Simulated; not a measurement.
# HgAg2I4, r2SCAN: a self-consistent calculation at fixed positions

Program: an electronic-structure code (development build), plane waves with its own PAW datasets. The cell matches entry 1010459 of the Crystallography Open Database, at 1.035 times its volume per atom.

## Input

Lengths are in Å, energies in eV and positions fractional. Keys for the starting density, mixing and convergence are left out.

```yaml
crystal:
  lattice:
    - [6.41329329, 0.0, 0.0]
    - [0.0, 6.41329329, 0.0]
    - [0.0, 0.0, 6.41329329]
  atoms:
    - { symbol: Hg, position: [0.0, 0.0, 0.0] }
    - { symbol: Ag, position: [0.0, 0.5, 0.5] }
    - { symbol: Ag, position: [0.5, 0.0, 0.5] }
    - { symbol: I, position: [0.27, 0.27, 0.225] }
    - { symbol: I, position: [0.27, 0.73, 0.775] }
    - { symbol: I, position: [0.73, 0.73, 0.225] }
    - { symbol: I, position: [0.73, 0.27, 0.775] }
kpoints:
  mp_grid: { grid: [3, 3, 3], shift: [0.0, 0.0, 0.0] }
magnetization:
  spin_polarized: false
scf:
  occupations: { method: tetrahedron }
  lower_state_search: "off"
hamiltonian:
  pseudopotentials: { kind: paw }
  xc: r2scan
basis:
  ecutwfc: 500
```

## Result

- Free energy: -59150.0971 eV per cell, -8450.0139 eV per atom (its zero depends on the PAW datasets)
- Valence electrons: 126
- k-points at the start of the run: 6
- Spin: not polarised

Electrons near each atom are the smooth valence density's integral over a sphere (radii in Å: Hg 1.40, Ag 1.40, I 1.40). The spheres may overlap, only waves up to 11 Å⁻¹ are summed, and the values aren't ionic charges.

| Atom | Electrons |
|---|---|
| Hg 1 | 18.51 |
| Ag 2 | 17.94 |
| Ag 3 | 17.94 |
| I 4 | 15.08 |
| I 5 | 15.08 |
| I 6 | 15.08 |
| I 7 | 15.08 |

Long-wave Fourier components of the smooth valence density, as the integral over the cell of the density times exp(-iG·r), in electrons:

| h k l | d, Å | Re | Im |
|---|---|---|---|
| 0 0 1 | 6.413 | -7.25 | 0.00 |
| 0 1 0 | 6.413 | 10.3 | 0.00 |
| 1 0 0 | 6.413 | 10.3 | 0.00 |
| 0 1 1 | 4.535 | 14.8 | 0.00 |
| 0 1 -1 | 4.535 | 14.8 | 0.00 |
| 1 0 1 | 4.535 | 14.8 | 0.00 |
| 1 0 -1 | 4.535 | 14.8 | 0.00 |
| 1 1 0 | 4.535 | -14.6 | 0.00 |
| 1 -1 0 | 4.535 | -14.6 | 0.00 |
| 1 1 1 | 3.703 | 43.3 | 46.0 |
| 1 1 -1 | 3.703 | 43.3 | -46.0 |
| 1 -1 1 | 3.703 | 43.3 | -46.0 |
| 1 -1 -1 | 3.703 | 43.3 | 46.0 |
| 0 0 2 | 3.207 | -0.88 | 0.00 |

This state isn't known to be the ground state.
